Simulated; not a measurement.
# FeAlF5, PBE +U: a self-consistent calculation at fixed positions

Program: an electronic-structure code (development build), plane waves with its own PAW datasets. The cell is strained, with displaced atoms. It was generated, and needn't be a real material.

## Input

Lengths are in Å, energies in eV and positions fractional. Keys for the starting density, mixing and convergence are left out.

```yaml
crystal:
  lattice:
    - [-0.037411, -0.020593, 3.656028]
    - [3.766551, -3.282321, 1.806905]
    - [3.754331, 3.222881, -1.885031]
  atoms:
    - { symbol: Fe, position: [0.993658, 0.020994, 0.023858] }
    - { symbol: Al, position: [0.010621, 0.508, 0.490169] }
    - { symbol: F, position: [0.005713, 0.742184, 0.724606] }
    - { symbol: F, position: [0.020629, 0.25859, 0.260429] }
    - { symbol: F, position: [0.460945, 0.517073, 0.47228] }
    - { symbol: F, position: [0.726884, 0.784869, 0.201679] }
    - { symbol: F, position: [0.331427, 0.21647, 0.774674] }
kpoints:
  mp_grid: { grid: [6, 4, 4], shift: [0.5, 0.5, 0.5] }
magnetization:
  spin_polarized: true
scf:
  occupations: { method: fermi_dirac, width: 0.0364 }
hamiltonian:
  pseudopotentials: { kind: paw }
  xc: pbe
  hubbard:
    projectors: all-electron-ortho-atomic
    sites: [{ species: Fe, l: d, u: 4.96, j: 0.83 }]
basis:
  ecutwfc: 420
```

## Result

- Free energy: -9064.5404 eV per cell, -1294.9343 eV per atom (its zero depends on the PAW datasets)
- Energy extrapolated to zero smearing: -9064.5404 eV per cell
- Valence electrons: 54
- k-points at the start of the run: 48
- Spin: collinear
- Total spin moment of the cell: about 4.0 μB

Electrons near each atom are the smooth valence density's integral over a sphere (radii in Å: Fe 1.40, Al 1.40, F 0.96). The spheres may overlap, only waves up to 11 Å⁻¹ are summed, and the values aren't ionic charges. The spin moments are the program's own, from other spheres that don't overlap.

| Atom | Electrons | Spin moment, μB |
|---|---|---|
| Fe 1 | 15.29 | 3.21 |
| Al 2 | 4.61 | 0.00 |
| F 3 | 6.77 | 0.02 |
| F 4 | 6.83 | 0.06 |
| F 5 | 6.83 | 0.00 |
| F 6 | 6.76 | 0.03 |
| F 7 | 6.74 | 0.03 |

Eigenvalues of the Hubbard occupation matrices (spin up; spin down):

- Fe 1 3d: 0.99 1.00 1.00 1.00 1.00; 0.03 0.04 0.04 0.10 0.99

Long-wave Fourier components of the smooth valence density, as its integral over the cell times exp(-iG·r), in electrons:

| h k l | d, Å | Re | Im |
|---|---|---|---|
| 0 1 0 | 4.949 | 7.75 | -0.97 |
| 0 0 1 | 4.872 | 7.15 | -3.00 |
| 0 1 1 | 3.760 | 18.9 | -2.78 |
| 1 0 -1 | 3.314 | 4.92 | 5.77 |
| 1 1 0 | 3.261 | 4.50 | 2.07 |
| 0 1 -1 | 3.242 | 18.7 | -1.20 |
| 1 1 -1 | 3.200 | 16.3 | -0.41 |
| 1 0 0 | 3.169 | 14.1 | -1.26 |
| 0 2 0 | 2.474 | -3.98 | -3.59 |
| 1 -1 -1 | 2.454 | -7.61 | 4.27 |
| 1 0 -2 | 2.449 | -5.84 | 5.89 |
| 0 0 2 | 2.436 | -3.75 | -3.47 |
| 1 2 0 | 2.424 | -5.40 | -1.45 |
| 1 1 1 | 2.393 | -7.31 | -3.19 |

This state isn't known to be the ground state.
